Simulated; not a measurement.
# Ni3B6Yb2, PBE: a self-consistent calculation at fixed positions

Program: an electronic-structure code (development build), plane waves with its own PAW datasets. The cell is strained, with displaced atoms. It was generated, and needn't be a real material.

## Input

Lengths are in Å, energies in eV and positions fractional. Keys for the starting density, mixing and convergence are left out.

```yaml
crystal:
  lattice:
    - [3.914342, 4.421921, 0.027191]
    - [3.965524, -4.467292, -0.019869]
    - [-0.003306, -0.018832, -3.493611]
  atoms:
    - { symbol: Ni, position: [0.245107, 0.224347, 0.997255] }
    - { symbol: Ni, position: [0.757662, 0.767462, 0.976417] }
    - { symbol: B, position: [0.397217, 0.087515, 0.489286] }
    - { symbol: B, position: [0.611789, 0.920513, 0.505025] }
    - { symbol: B, position: [0.089572, 0.400867, 0.508876] }
    - { symbol: B, position: [0.914694, 0.614891, 0.494891] }
    - { symbol: B, position: [0.378426, 0.374566, 0.504526] }
    - { symbol: B, position: [0.620757, 0.6286, 0.502902] }
    - { symbol: Yb, position: [0.264316, 0.721541, 0.995512] }
    - { symbol: Yb, position: [0.731764, 0.272057, 0.001154] }
    - { symbol: Ni, position: [0.998701, 0.01003, 0.494973] }
kpoints:
  mp_grid: { grid: [3, 3, 5], shift: [0.0, 0.0, 0.5] }
magnetization:
  spin_polarized: false
scf:
  occupations: { method: fermi_dirac }
  lower_state_search: "off"
hamiltonian:
  pseudopotentials: { kind: paw }
  xc: pbe
basis:
  ecutwfc: 420
```

## Result

- Free energy: -46049.2108 eV per cell, -4186.2919 eV per atom (its zero depends on the PAW datasets)
- Energy extrapolated to zero smearing: -46049.0250 eV per cell
- Valence electrons: 120
- k-points at the start of the run: 23
- Spin: not polarised

Electrons near each atom are the smooth valence density's integral over a sphere (radii in Å: Ni 1.38, B 1.15, Yb 1.40). The spheres may overlap, only waves up to 11 Å⁻¹ are summed, and the values aren't ionic charges.

| Atom | Electrons |
|---|---|
| Ni 1 | 18.18 |
| Ni 2 | 18.21 |
| B 3 | 3.11 |
| B 4 | 3.11 |
| B 5 | 3.06 |
| B 6 | 3.05 |
| B 7 | 3.22 |
| B 8 | 3.22 |
| Yb 9 | 22.10 |
| Yb 10 | 22.10 |
| Ni 11 | 17.76 |

Long-wave Fourier components of the smooth valence density, as its integral over the cell times exp(-iG·r), in electrons:

| h k l | d, Å | Re | Im |
|---|---|---|---|
| 0 1 0 | 5.930 | 11.3 | -0.95 |
| 1 0 0 | 5.863 | 10.3 | 0.12 |
| 1 -1 0 | 4.444 | 9.99 | 0.34 |
| 1 1 0 | 3.940 | 15.3 | 0.34 |
| 0 0 1 | 3.494 | 39.8 | 2.39 |
| 0 1 1 | 3.018 | -15.8 | 0.27 |
| 1 0 -1 | 3.012 | -12.8 | 0.00 |
| 0 1 -1 | 3.003 | -11.0 | 0.99 |
| 1 0 1 | 2.990 | -15.2 | -0.66 |
| 0 2 0 | 2.965 | -41.5 | -4.44 |
| 2 0 0 | 2.931 | -43.0 | -0.16 |
| 1 -2 0 | 2.784 | 29.6 | 0.94 |
| 2 -1 0 | 2.763 | 20.5 | 1.15 |
| 1 -1 -1 | 2.761 | -17.5 | -3.11 |

This state isn't known to be the ground state.
